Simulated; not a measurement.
# Ho4Co4Si4, PBE: a self-consistent calculation at fixed positions

Program: an electronic-structure code (development build), plane waves with its own PAW datasets. The cell is a known structure type with other elements put in, then strained and with its atoms displaced. It was generated, and needn't be a real material.

## Input

Lengths are in Å, energies in eV and positions fractional. Keys for the starting density, mixing and convergence are left out.

```yaml
crystal:
  lattice:
    - [6.94031, -0.154977, 0.140513]
    - [-0.097273, 4.344827, 0.045826]
    - [0.150972, 0.078446, 7.274245]
  atoms:
    - { symbol: Ho, position: [0.022635, 0.238262, 0.22149] }
    - { symbol: Ho, position: [0.452783, 0.705649, 0.693707] }
    - { symbol: Ho, position: [0.512445, 0.274015, 0.330304] }
    - { symbol: Ho, position: [0.94502, 0.749217, 0.790229] }
    - { symbol: Co, position: [0.801696, 0.215439, 0.589992] }
    - { symbol: Co, position: [0.655942, 0.830619, 0.091353] }
    - { symbol: Co, position: [0.264415, 0.297229, 0.934508] }
    - { symbol: Co, position: [0.174832, 0.777777, 0.428191] }
    - { symbol: Si, position: [0.197372, 0.258658, 0.60152] }
    - { symbol: Si, position: [0.309115, 0.753355, 0.109234] }
    - { symbol: Si, position: [0.666039, 0.223189, 0.916614] }
    - { symbol: Si, position: [0.805347, 0.735508, 0.449519] }
kpoints:
  mp_grid: { grid: [3, 4, 3], shift: [0.5, 0.5, 0.5] }
magnetization:
  spin_polarized: false
scf:
  occupations: { method: fermi_dirac }
  lower_state_search: "off"
hamiltonian:
  pseudopotentials: { kind: paw }
  xc: pbe
basis:
  ecutwfc: 420
```

## Result

- Free energy: -68320.8349 eV per cell, -5693.4029 eV per atom (its zero depends on the PAW datasets)
- Energy extrapolated to zero smearing: -68319.4367 eV per cell
- Valence electrons: 168
- k-points at the start of the run: 18
- Spin: not polarised

Electrons near each atom are the smooth valence density's integral over a sphere (radii in Å: Ho 1.40, Co 1.39, Si 1.40). The spheres may overlap, only waves up to 11 Å⁻¹ are summed, and the values aren't ionic charges.

| Atom | Electrons |
|---|---|
| Ho 1 | 19.04 |
| Ho 2 | 19.05 |
| Ho 3 | 19.01 |
| Ho 4 | 19.04 |
| Co 5 | 16.77 |
| Co 6 | 16.77 |
| Co 7 | 16.66 |
| Co 8 | 16.74 |
| Si 9 | 3.44 |
| Si 10 | 3.38 |
| Si 11 | 3.47 |
| Si 12 | 3.47 |

Long-wave Fourier components of the smooth valence density, as its integral over the cell times exp(-iG·r), in electrons:

| h k l | d, Å | Re | Im |
|---|---|---|---|
| 0 0 1 | 7.268 | -7.91 | 0.71 |
| 1 0 0 | 6.931 | 0.95 | -2.31 |
| 1 0 1 | 5.124 | -3.97 | 0.89 |
| 1 0 -1 | 4.915 | 2.72 | -3.63 |
| 0 1 0 | 4.341 | 2.71 | -1.44 |
| 0 1 1 | 3.764 | -28.3 | -7.73 |
| 1 -1 0 | 3.756 | 6.22 | 14.6 |
| 0 1 -1 | 3.690 | 29.1 | 7.91 |
| 0 0 2 | 3.634 | -14.9 | 0.07 |
| 1 1 0 | 3.606 | 5.42 | 8.27 |
| 2 0 0 | 3.465 | 11.1 | -1.85 |
| 1 -1 1 | 3.341 | 32.1 | 16.7 |
| 1 -1 -1 | 3.333 | 33.9 | 13.6 |
| 1 1 1 | 3.284 | -50.4 | 3.71 |

This state isn't known to be the ground state.
